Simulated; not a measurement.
# Ni4CZn, PBE: a self-consistent calculation at fixed positions

Program: an electronic-structure code (development build), plane waves with its own PAW datasets. The cell is a known structure type with other elements put in, then strained and with its atoms displaced. It was generated, and needn't be a real material.

## Input

Lengths are in Å, energies in eV and positions fractional. Keys for the starting density, mixing and convergence are left out.

```yaml
crystal:
  lattice:
    - [-0.007152, 3.215858, 3.186924]
    - [3.195841, -0.084273, 3.264046]
    - [3.175302, 3.272441, -0.063735]
  atoms:
    - { symbol: Ni, position: [0.620812, 0.629795, 0.6333] }
    - { symbol: Ni, position: [0.100508, 0.636826, 0.643802] }
    - { symbol: Ni, position: [0.609809, 0.620503, 0.124422] }
    - { symbol: Ni, position: [0.663883, 0.091781, 0.61872] }
    - { symbol: C, position: [0.979186, 0.010958, 0.008988] }
    - { symbol: Zn, position: [0.235087, 0.275607, 0.268264] }
kpoints:
  mp_grid: { grid: [5, 5, 5], shift: [0.5, 0.5, 0.0] }
magnetization:
  spin_polarized: false
scf:
  occupations: { method: fermi_dirac }
  lower_state_search: "off"
hamiltonian:
  pseudopotentials: { kind: paw }
  xc: pbe
basis:
  ecutwfc: 420
```

## Result

- Free energy: -26922.5371 eV per cell, -4487.0895 eV per atom (its zero depends on the PAW datasets)
- Energy extrapolated to zero smearing: -26922.4360 eV per cell
- Valence electrons: 88
- k-points at the start of the run: 63
- Spin: not polarised

Electrons near each atom are the smooth valence density's integral over a sphere (radii in Å: Ni 1.38, C 1.06, Zn 1.40). The spheres may overlap, only waves up to 11 Å⁻¹ are summed, and the values aren't ionic charges.

| Atom | Electrons |
|---|---|
| Ni 1 | 18.14 |
| Ni 2 | 18.23 |
| Ni 3 | 18.02 |
| Ni 4 | 18.13 |
| C 5 | 3.10 |
| Zn 6 | 11.30 |

Long-wave Fourier components of the smooth valence density, as its integral over the cell times exp(-iG·r), in electrons:

| h k l | d, Å | Re | Im |
|---|---|---|---|
| 0 1 0 | 3.814 | -17.1 | 14.9 |
| 0 0 1 | 3.781 | -17.9 | 12.9 |
| 1 0 0 | 3.697 | -14.3 | 14.7 |
| 1 1 1 | 3.686 | -14.9 | -13.3 |
| 1 0 1 | 3.284 | -11.6 | 0.59 |
| 1 1 0 | 3.255 | -5.29 | 0.78 |
| 0 1 1 | 3.189 | -13.7 | 1.95 |
| 0 1 -1 | 2.363 | 8.96 | -1.88 |
| 1 -1 0 | 2.297 | 9.75 | 5.97 |
| 1 2 1 | 2.282 | 8.18 | -3.44 |
| 1 1 2 | 2.278 | 8.20 | -3.70 |
| 1 0 -1 | 2.274 | 8.26 | -4.78 |
| 2 1 1 | 2.264 | 7.84 | -1.63 |
| 1 -1 1 | 2.002 | 14.4 | -21.9 |

This state isn't known to be the ground state.
